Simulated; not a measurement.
# LiRhRb2F6, PBE: a self-consistent calculation at fixed positions

Program: an electronic-structure code (development build), plane waves with its own PAW datasets. The cell is a crystal's, with a point defect. It was generated, and needn't be a real material.

## Input

Lengths are in Å, energies in eV and positions fractional. Keys for the starting density, mixing and convergence are left out.

```yaml
crystal:
  lattice:
    - [0.040661, 4.156834, 4.101376]
    - [4.037934, 0.027988, 4.114048]
    - [4.072455, 4.204028, -0.006533]
  atoms:
    - { symbol: Li, position: [0.504276, 0.502086, 0.50083] }
    - { symbol: Rh, position: [0.997144, 2.1e-05, 0.001824] }
    - { symbol: Rb, position: [0.25483, 0.241565, 0.248422] }
    - { symbol: Rb, position: [0.771818, 0.744672, 0.764774] }
    - { symbol: F, position: [0.763169, 0.234181, 0.234415] }
    - { symbol: F, position: [0.239085, 0.768849, 0.230571] }
    - { symbol: F, position: [0.248643, 0.762312, 0.761413] }
    - { symbol: F, position: [0.769208, 0.229388, 0.767428] }
    - { symbol: F, position: [0.234227, 0.228587, 0.76766] }
    - { symbol: F, position: [0.772866, 0.788293, 0.216599] }
kpoints:
  mp_grid: { grid: [4, 4, 4], shift: [0.0, 0.5, 0.5] }
magnetization:
  spin_polarized: false
scf:
  occupations: { method: fermi_dirac }
  lower_state_search: "off"
hamiltonian:
  pseudopotentials: { kind: paw }
  xc: pbe
total_charge: -1
basis:
  ecutwfc: 420
```

## Result

- Free energy: -17988.6394 eV per cell, -1798.8639 eV per atom (its zero depends on the PAW datasets)
- Energy extrapolated to zero smearing: -17988.5749 eV per cell
- Valence electrons: 81
- k-points at the start of the run: 32
- Spin: not polarised

Electrons near each atom are the smooth valence density's integral over a sphere (radii in Å: Li 1.40, Rh 1.40, Rb 1.40, F 0.96). The spheres may overlap, only waves up to 11 Å⁻¹ are summed, and the values aren't ionic charges.

| Atom | Electrons |
|---|---|
| Li 1 | 2.81 |
| Rh 2 | 17.75 |
| Rb 3 | 7.53 |
| Rb 4 | 7.53 |
| F 5 | 6.80 |
| F 6 | 6.77 |
| F 7 | 6.78 |
| F 8 | 6.78 |
| F 9 | 6.78 |
| F 10 | 6.85 |

Long-wave Fourier components of the smooth valence density, as its integral over the cell times exp(-iG·r), in electrons:

| h k l | d, Å | Re | Im |
|---|---|---|---|
| 0 0 1 | 4.771 | 16.9 | -0.02 |
| 1 1 1 | 4.762 | 14.8 | 0.20 |
| 0 1 0 | 4.718 | 16.8 | -0.08 |
| 1 0 0 | 4.699 | 15.5 | 0.13 |
| 1 0 1 | 4.166 | 16.5 | 1.74 |
| 1 1 0 | 4.111 | 16.9 | 0.91 |
| 0 1 1 | 4.034 | 16.3 | -0.40 |
| 0 1 -1 | 2.933 | 10.5 | 1.82 |
| 1 1 2 | 2.925 | 9.71 | -0.79 |
| 2 1 1 | 2.919 | 9.76 | -0.80 |
| 1 2 1 | 2.882 | 10.1 | 0.39 |
| 1 0 -1 | 2.877 | 9.82 | 0.86 |
| 1 -1 0 | 2.872 | 9.43 | 0.34 |
| 1 0 2 | 2.517 | 6.46 | 0.37 |

This state isn't known to be the ground state.
